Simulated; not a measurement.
# N2Mo2I2, r2SCAN: a self-consistent calculation at fixed positions

Program: an electronic-structure code (development build), plane waves with its own PAW datasets. The cell is a known structure type with other elements put in, at an estimated volume. It was generated, and needn't be a real material.

## Input

Lengths are in Å, energies in eV and positions fractional. Keys for the starting density, mixing and convergence are left out.

```yaml
crystal:
  lattice:
    - [3.960543, 0.0, 0.0]
    - [0.0, 3.53243, 0.0]
    - [0.0, 0.0, 8.999407]
  atoms:
    - { symbol: "N", position: [0.0, 0.0, 0.97] }
    - { symbol: "N", position: [0.5, 0.5, 0.03] }
    - { symbol: Mo, position: [0.0, 0.5, 0.08] }
    - { symbol: Mo, position: [0.5, 0.0, 0.92] }
    - { symbol: I, position: [0.0, 0.0, 0.315] }
    - { symbol: I, position: [0.5, 0.5, 0.685] }
kpoints:
  mp_grid: { grid: [5, 5, 2], shift: [0.0, 0.0, 0.0] }
magnetization:
  spin_polarized: false
scf:
  occupations: { method: fermi_dirac }
  lower_state_search: "off"
hamiltonian:
  pseudopotentials: { kind: paw }
  xc: r2scan
basis:
  ecutwfc: 500
```

## Result

- Free energy: -25761.5968 eV per cell, -4293.5995 eV per atom (its zero depends on the PAW datasets)
- Energy extrapolated to zero smearing: -25761.5239 eV per cell
- Valence electrons: 72
- k-points at the start of the run: 18
- Spin: not polarised

Electrons near each atom are the smooth valence density's integral over a sphere (radii in Å: N 1.02, Mo 1.40, I 1.40). The spheres may overlap, only waves up to 11 Å⁻¹ are summed, and the values aren't ionic charges.

| Atom | Electrons |
|---|---|
| N 1 | 5.14 |
| N 2 | 5.14 |
| Mo 3 | 13.15 |
| Mo 4 | 13.15 |
| I 5 | 15.18 |
| I 6 | 15.18 |

Long-wave Fourier components of the smooth valence density, as its integral over the cell times exp(-iG·r), in electrons:

| h k l | d, Å | Re | Im |
|---|---|---|---|
| 0 0 1 | 8.999 | 19.4 | 0.00 |
| 0 0 2 | 4.500 | 0.89 | 0.00 |
| 1 0 1 | 3.625 | 0.00 | -28.6 |
| 1 0 -1 | 3.625 | 0.00 | 28.6 |
| 0 1 1 | 3.288 | 0.00 | -10.6 |
| 0 1 -1 | 3.288 | 0.00 | 10.6 |
| 0 0 3 | 3.000 | 25.8 | 0.00 |
| 1 0 2 | 2.973 | 0.00 | 4.26 |
| 1 0 -2 | 2.973 | 0.00 | -4.26 |
| 0 1 2 | 2.779 | 0.00 | 28.1 |
| 0 1 -2 | 2.779 | 0.00 | -28.1 |
| 1 1 0 | 2.636 | 10.7 | 0.00 |
| 1 -1 0 | 2.636 | 10.7 | 0.00 |
| 1 1 1 | 2.530 | -12.1 | 0.00 |

This state isn't known to be the ground state.
